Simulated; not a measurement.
# Br8Be4, PBE: a self-consistent calculation at fixed positions

Program: an electronic-structure code (development build), plane waves with its own PAW datasets. The cell is strained, with displaced atoms. It was generated, and needn't be a real material.

## Input

Lengths are in Å, energies in eV and positions fractional. Keys for the starting density, mixing and convergence are left out.

```yaml
crystal:
  lattice:
    - [-2.935248, -5.196816, 8.56183]
    - [5.142465, 0.003223, -0.241799]
    - [2.453908, 5.073951, 2.615865]
  atoms:
    - { symbol: Br, position: [0.415254, 0.089463, 0.648968] }
    - { symbol: Br, position: [0.947691, 0.099359, 0.169261] }
    - { symbol: Br, position: [0.065781, 0.894762, 0.842574] }
    - { symbol: Br, position: [0.563187, 0.891592, 0.333768] }
    - { symbol: Br, position: [0.305032, 0.320626, 0.061816] }
    - { symbol: Br, position: [0.817399, 0.333653, 0.595239] }
    - { symbol: Br, position: [0.173342, 0.687355, 0.408728] }
    - { symbol: Br, position: [0.708883, 0.66456, 0.901027] }
    - { symbol: Be, position: [0.110857, 0.979648, 0.115815] }
    - { symbol: Be, position: [0.606116, 0.975056, 0.608817] }
    - { symbol: Be, position: [0.393702, 0.022561, 0.305152] }
    - { symbol: Be, position: [0.91291, 0.013248, 0.86244] }
kpoints:
  mp_grid: { grid: [2, 4, 3], shift: [0.5, 0.0, 0.0] }
magnetization:
  spin_polarized: false
scf:
  occupations: { method: fermi_dirac }
  lower_state_search: "off"
hamiltonian:
  pseudopotentials: { kind: paw }
  xc: pbe
basis:
  ecutwfc: 420
```

## Result

- Free energy: -22645.5307 eV per cell, -1887.1276 eV per atom (its zero depends on the PAW datasets)
- Energy extrapolated to zero smearing: -22645.5307 eV per cell
- Valence electrons: 64
- k-points at the start of the run: 12
- Spin: not polarised

Electrons near each atom are the smooth valence density's integral over a sphere (radii in Å: Br 1.40, Be 1.31). The spheres may overlap, only waves up to 11 Å⁻¹ are summed, and the values aren't ionic charges.

| Atom | Electrons |
|---|---|
| Br 1 | 6.14 |
| Br 2 | 6.26 |
| Br 3 | 6.43 |
| Br 4 | 6.35 |
| Br 5 | 6.25 |
| Br 6 | 6.15 |
| Br 7 | 6.22 |
| Br 8 | 6.15 |
| Be 9 | 3.09 |
| Be 10 | 2.36 |
| Be 11 | 2.34 |
| Be 12 | 2.69 |

Long-wave Fourier components of the smooth valence density, as its integral over the cell times exp(-iG·r), in electrons:

| h k l | d, Å | Re | Im |
|---|---|---|---|
| 1 0 0 | 9.871 | 2.44 | -1.14 |
| 0 0 1 | 5.749 | 0.43 | 0.44 |
| 1 0 -1 | 5.102 | 11.1 | -0.97 |
| 2 0 0 | 4.936 | 0.05 | 0.48 |
| 1 0 1 | 4.844 | 0.79 | -0.35 |
| 1 -1 0 | 4.686 | 0.63 | -2.38 |
| 0 1 0 | 4.582 | 10.9 | 0.67 |
| 1 -1 -1 | 4.581 | 10.5 | -1.23 |
| 0 1 1 | 4.392 | 0.08 | -2.04 |
| 2 -1 0 | 3.954 | -2.30 | -0.53 |
| 2 -1 -1 | 3.953 | 2.71 | -0.38 |
| 2 0 -1 | 3.860 | 1.09 | 2.50 |
| 1 1 0 | 3.773 | -0.75 | -1.48 |
| 2 0 1 | 3.639 | -2.82 | -2.15 |

This state isn't known to be the ground state.
